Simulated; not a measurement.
# Mo4B4, a composed functional: a self-consistent calculation at fixed positions

Program: an electronic-structure code (development build), plane waves with its own PAW datasets. The cell is strained, with displaced atoms. It was generated, and needn't be a real material.

## Input

Lengths are in Å, energies in eV and positions fractional. Keys for the starting density, mixing and convergence are left out.

```yaml
crystal:
  lattice:
    - [0.017062, 3.070911, 0.023195]
    - [3.086972, 0.017062, -0.015851]
    - [1.595332, 1.4806, -8.383723]
  atoms:
    - { symbol: Mo, position: [0.182796, 0.18311, 0.613341] }
    - { symbol: Mo, position: [0.95503, 0.475085, 0.106192] }
    - { symbol: Mo, position: [0.562648, 0.050701, 0.888955] }
    - { symbol: Mo, position: [0.797411, 0.79377, 0.388548] }
    - { symbol: B, position: [0.362359, 0.330979, 0.298031] }
    - { symbol: B, position: [0.116281, 0.607793, 0.799038] }
    - { symbol: B, position: [0.429343, 0.922728, 0.209389] }
    - { symbol: B, position: [0.621634, 0.636592, 0.704422] }
kpoints:
  mp_grid: { grid: [6, 6, 2], shift: [0.0, 0.0, 0.0] }
magnetization:
  spin_polarized: false
scf:
  occupations: { method: cold, width: 0.1942 }
  lower_state_search: "off"
hamiltonian:
  pseudopotentials: { kind: paw }
  xc: { exchange: pbe, correlation: vwn5 }
basis:
  ecutwfc: 420
```

## Result

- Free energy: -20652.1104 eV per cell, -2581.5138 eV per atom (its zero depends on the PAW datasets)
- Energy extrapolated to zero smearing: -20652.1145 eV per cell
- Valence electrons: 68
- k-points at the start of the run: 40
- Spin: not polarised

Electrons near each atom are the smooth valence density's integral over a sphere (radii in Å: Mo 1.40, B 1.15). The spheres may overlap, only waves up to 11 Å⁻¹ are summed, and the values aren't ionic charges.

| Atom | Electrons |
|---|---|
| Mo 1 | 13.21 |
| Mo 2 | 13.15 |
| Mo 3 | 13.25 |
| Mo 4 | 13.25 |
| B 5 | 3.67 |
| B 6 | 3.69 |
| B 7 | 3.73 |
| B 8 | 3.68 |

Long-wave Fourier components of the smooth valence density, as the integral over the cell of the density times exp(-iG·r), in electrons:

| h k l | d, Å | Re | Im |
|---|---|---|---|
| 0 0 1 | 8.386 | 0.32 | 0.39 |
| 0 0 2 | 4.193 | 0.42 | 0.33 |
| 0 1 1 | 3.041 | 3.92 | 5.07 |
| 0 1 0 | 3.030 | 3.57 | -1.87 |
| 1 0 0 | 3.029 | 3.53 | 3.85 |
| 1 0 1 | 3.012 | 4.01 | -3.19 |
| 0 0 3 | 2.795 | 0.99 | -0.33 |
| 0 1 2 | 2.714 | -9.55 | 9.77 |
| 1 0 -1 | 2.709 | -9.35 | 8.73 |
| 0 1 -1 | 2.690 | -10.5 | -9.21 |
| 1 0 2 | 2.674 | -9.32 | -10.0 |
| 0 1 3 | 2.283 | 11.3 | 11.5 |
| 1 0 -2 | 2.282 | 11.9 | 11.7 |
| 0 1 -2 | 2.260 | 9.34 | -9.82 |

This state isn't known to be the ground state.
